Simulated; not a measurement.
# La2Se4V2N2, a composed functional: a self-consistent calculation at fixed positions

Program: an electronic-structure code (development build), plane waves with its own PAW datasets. The cell is disordered. It was generated, and needn't be a real material.

## Input

Lengths are in Å, energies in eV and positions fractional. Keys for the starting density, mixing and convergence are left out.

```yaml
crystal:
  lattice:
    - [5.38086, -0.704437, -0.864854]
    - [-0.526224, 5.862366, -0.696074]
    - [-1.249352, 0.527234, 6.477434]
  atoms:
    - { symbol: La, position: [0.563334, 0.631062, 0.464339] }
    - { symbol: La, position: [0.040142, 0.050578, 0.20864] }
    - { symbol: Se, position: [0.077362, 0.713014, 0.883046] }
    - { symbol: Se, position: [0.918131, 0.045538, 0.732459] }
    - { symbol: Se, position: [0.362731, 0.260404, 0.924634] }
    - { symbol: Se, position: [0.477548, 0.968051, 0.749147] }
    - { symbol: V, position: [0.826954, 0.51479, 0.134252] }
    - { symbol: V, position: [0.064983, 0.418867, 0.572457] }
    - { symbol: "N", position: [0.205284, 0.459047, 0.086847] }
    - { symbol: "N", position: [0.436709, 0.629674, 0.858593] }
kpoints:
  mp_grid: { grid: [4, 3, 3], shift: [0.0, 0.5, 0.5] }
magnetization:
  spin_polarized: false
scf:
  occupations: { method: fermi_dirac }
  lower_state_search: "off"
hamiltonian:
  pseudopotentials: { kind: paw }
  xc: { exchange: rpbe, correlation: pbe }
basis:
  ecutwfc: 420
```

## Result

- Free energy: -41018.3189 eV per cell, -4101.8319 eV per atom (its zero depends on the PAW datasets)
- Energy extrapolated to zero smearing: -41018.1316 eV per cell
- Valence electrons: 122
- k-points at the start of the run: 19
- Spin: not polarised

Electrons near each atom are the smooth valence density's integral over a sphere (radii in Å: La 1.40, Se 1.40, V 1.40, N 1.02). The spheres may overlap, only waves up to 11 Å⁻¹ are summed, and the values aren't ionic charges.

| Atom | Electrons |
|---|---|
| La 1 | 8.32 |
| La 2 | 8.28 |
| Se 3 | 15.35 |
| Se 4 | 15.44 |
| Se 5 | 15.45 |
| Se 6 | 15.28 |
| V 7 | 12.00 |
| V 8 | 12.06 |
| N 9 | 4.76 |
| N 10 | 4.65 |

Long-wave Fourier components of the smooth valence density, as its integral over the cell times exp(-iG·r), in electrons:

| h k l | d, Å | Re | Im |
|---|---|---|---|
| 0 0 1 | 6.173 | 19.8 | 32.5 |
| 0 1 0 | 5.786 | -3.27 | -0.49 |
| 1 0 0 | 5.028 | 14.3 | -11.4 |
| 1 0 -1 | 4.845 | -10.2 | -6.05 |
| 0 1 -1 | 4.438 | 0.19 | -22.6 |
| 1 -1 0 | 4.280 | 1.36 | 2.27 |
| 0 1 1 | 4.034 | -4.92 | 20.6 |
| 1 -1 -1 | 3.985 | 12.0 | -14.0 |
| 1 1 -1 | 3.493 | 14.6 | 19.6 |
| 1 1 0 | 3.446 | -11.8 | 4.05 |
| 1 0 1 | 3.352 | 8.97 | -14.3 |
| 1 0 -2 | 3.192 | -18.8 | 4.96 |
| 1 -1 1 | 3.183 | -6.77 | -29.5 |
| 0 0 2 | 3.087 | -8.87 | 2.20 |

This state isn't known to be the ground state.
